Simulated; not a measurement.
# Sr4W8, a composed functional: a self-consistent calculation at fixed positions

Program: an electronic-structure code (development build), plane waves with its own PAW datasets. The cell is a known structure type with other elements put in, at an estimated volume. It was generated, and needn't be a real material.

## Input

Lengths are in Å, energies in eV and positions fractional. Keys for the starting density, mixing and convergence are left out.

```yaml
crystal:
  lattice:
    - [7.266505, 0.0, 0.0]
    - [0.0, 4.406054, 0.0]
    - [0.0, 0.0, 8.342601]
  atoms:
    - { symbol: Sr, position: [0.2607, 0.25, 0.8895] }
    - { symbol: Sr, position: [0.2393, 0.75, 0.3895] }
    - { symbol: Sr, position: [0.7607, 0.25, 0.6105] }
    - { symbol: Sr, position: [0.7393, 0.75, 0.1105] }
    - { symbol: W, position: [0.63, 0.25, 0.92] }
    - { symbol: W, position: [0.87, 0.75, 0.42] }
    - { symbol: W, position: [0.13, 0.25, 0.58] }
    - { symbol: W, position: [0.37, 0.75, 0.08] }
    - { symbol: W, position: [0.05, 0.25, 0.17] }
    - { symbol: W, position: [0.45, 0.75, 0.67] }
    - { symbol: W, position: [0.55, 0.25, 0.33] }
    - { symbol: W, position: [0.95, 0.75, 0.83] }
kpoints:
  mp_grid: { grid: [3, 4, 2], shift: [0.0, 0.0, 0.5] }
magnetization:
  spin_polarized: false
scf:
  occupations: { method: fermi_dirac }
  lower_state_search: "off"
hamiltonian:
  pseudopotentials: { kind: paw }
  xc:
    exchange: { pbe: { weight: 1.0, kappa: 1.011, mu: 0.2565 } }
    correlation: { pbe: { weight: 1.0, beta: 0.0429 } }
basis:
  ecutwfc: 420
```

## Result

- Free energy: -97970.2691 eV per cell, -8164.1891 eV per atom (its zero depends on the PAW datasets)
- Energy extrapolated to zero smearing: -97969.9188 eV per cell
- Valence electrons: 152
- k-points at the start of the run: 6
- Spin: not polarised

Electrons near each atom are the smooth valence density's integral over a sphere (radii in Å: Sr 1.40, W 1.40). The spheres may overlap, only waves up to 11 Å⁻¹ are summed, and the values aren't ionic charges.

| Atom | Electrons |
|---|---|
| Sr 1 | 8.61 |
| Sr 2 | 8.61 |
| Sr 3 | 8.61 |
| Sr 4 | 8.61 |
| W 5 | 12.26 |
| W 6 | 12.26 |
| W 7 | 12.26 |
| W 8 | 12.26 |
| W 9 | 12.01 |
| W 10 | 12.01 |
| W 11 | 12.01 |
| W 12 | 12.01 |

Long-wave Fourier components of the smooth valence density, as its integral over the cell times exp(-iG·r), in electrons:

| h k l | d, Å | Re | Im |
|---|---|---|---|
| 1 0 1 | 5.479 | -8.09 | 0.00 |
| 1 0 -1 | 5.479 | -8.09 | 0.00 |
| 0 0 2 | 4.171 | 4.62 | 0.00 |
| 0 1 1 | 3.896 | 0.95 | 0.00 |
| 0 1 -1 | 3.896 | -0.95 | 0.00 |
| 2 0 0 | 3.633 | 3.61 | 0.00 |
| 1 0 2 | 3.618 | -8.49 | 0.00 |
| 1 0 -2 | 3.618 | 8.49 | 0.00 |
| 1 1 1 | 3.434 | -0.03 | 0.00 |
| 1 1 -1 | 3.434 | -0.03 | 0.00 |
| 1 -1 1 | 3.434 | 0.03 | 0.00 |
| 1 -1 -1 | 3.434 | 0.03 | 0.00 |
| 2 0 1 | 3.331 | -2.86 | 0.00 |
| 2 0 -1 | 3.331 | 2.86 | 0.00 |

This state isn't known to be the ground state.
